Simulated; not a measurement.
# Cl4Bi2Ag2S2, PBE: a self-consistent calculation at fixed positions

Program: an electronic-structure code (development build), plane waves with its own PAW datasets. The cell is strained, with displaced atoms. It was generated, and needn't be a real material.

## Input

Lengths are in Å, energies in eV and positions fractional. Keys for the starting density, mixing and convergence are left out.

```yaml
crystal:
  lattice:
    - [4.066012, -0.027343, -0.060069]
    - [2.080214, -6.738223, 0.097316]
    - [0.13348, 0.163907, -8.3023]
  atoms:
    - { symbol: Cl, position: [0.330563, 0.313433, 0.450115] }
    - { symbol: Cl, position: [0.668075, 0.681491, 0.935787] }
    - { symbol: Cl, position: [0.651598, 0.696725, 0.565878] }
    - { symbol: Cl, position: [0.369387, 0.308107, 0.05724] }
    - { symbol: Bi, position: [0.281469, 0.405242, 0.745976] }
    - { symbol: Bi, position: [0.719785, 0.585018, 0.25119] }
    - { symbol: Ag, position: [0.011422, 0.011324, 0.502787] }
    - { symbol: Ag, position: [0.013756, 0.982157, 0.993048] }
    - { symbol: S, position: [0.91816, 0.166414, 0.765618] }
    - { symbol: S, position: [0.076834, 0.846297, 0.257865] }
kpoints:
  mp_grid: { grid: [5, 3, 2], shift: [0.5, 0.0, 0.5] }
magnetization:
  spin_polarized: false
scf:
  occupations: { method: fermi_dirac }
  lower_state_search: "off"
hamiltonian:
  pseudopotentials: { kind: paw }
  xc: pbe
basis:
  ecutwfc: 420
```

## Result

- Free energy: -46101.5483 eV per cell, -4610.1548 eV per atom (its zero depends on the PAW datasets)
- Energy extrapolated to zero smearing: -46101.5482 eV per cell
- Valence electrons: 108
- k-points at the start of the run: 15
- Spin: not polarised

Electrons near each atom are the smooth valence density's integral over a sphere (radii in Å: Cl 1.28, Bi 1.40, Ag 1.40, S 1.32). The spheres may overlap, only waves up to 11 Å⁻¹ are summed, and the values aren't ionic charges.

| Atom | Electrons |
|---|---|
| Cl 1 | 6.26 |
| Cl 2 | 6.22 |
| Cl 3 | 6.21 |
| Cl 4 | 6.22 |
| Bi 5 | 12.71 |
| Bi 6 | 12.60 |
| Ag 7 | 18.16 |
| Ag 8 | 18.11 |
| S 9 | 5.55 |
| S 10 | 5.47 |

Long-wave Fourier components of the smooth valence density, as its integral over the cell times exp(-iG·r), in electrons:

| h k l | d, Å | Re | Im |
|---|---|---|---|
| 0 0 1 | 8.295 | -0.25 | 1.94 |
| 0 1 0 | 6.720 | 9.31 | -0.17 |
| 0 1 -1 | 5.324 | -12.5 | 1.59 |
| 0 1 1 | 5.125 | 12.4 | 3.07 |
| 0 0 2 | 4.147 | 16.5 | 1.11 |
| 1 1 0 | 3.906 | 18.3 | -1.78 |
| 1 0 0 | 3.874 | 21.6 | -1.84 |
| 0 1 -2 | 3.592 | 35.7 | -0.93 |
| 1 0 1 | 3.567 | 9.38 | 1.62 |
| 1 1 1 | 3.560 | -7.47 | 2.21 |
| 1 1 -1 | 3.509 | 9.55 | 2.52 |
| 0 1 2 | 3.469 | 34.3 | 1.61 |
| 1 0 -1 | 3.457 | -9.75 | 0.43 |
| 0 2 0 | 3.360 | 19.8 | 1.77 |

This state isn't known to be the ground state.
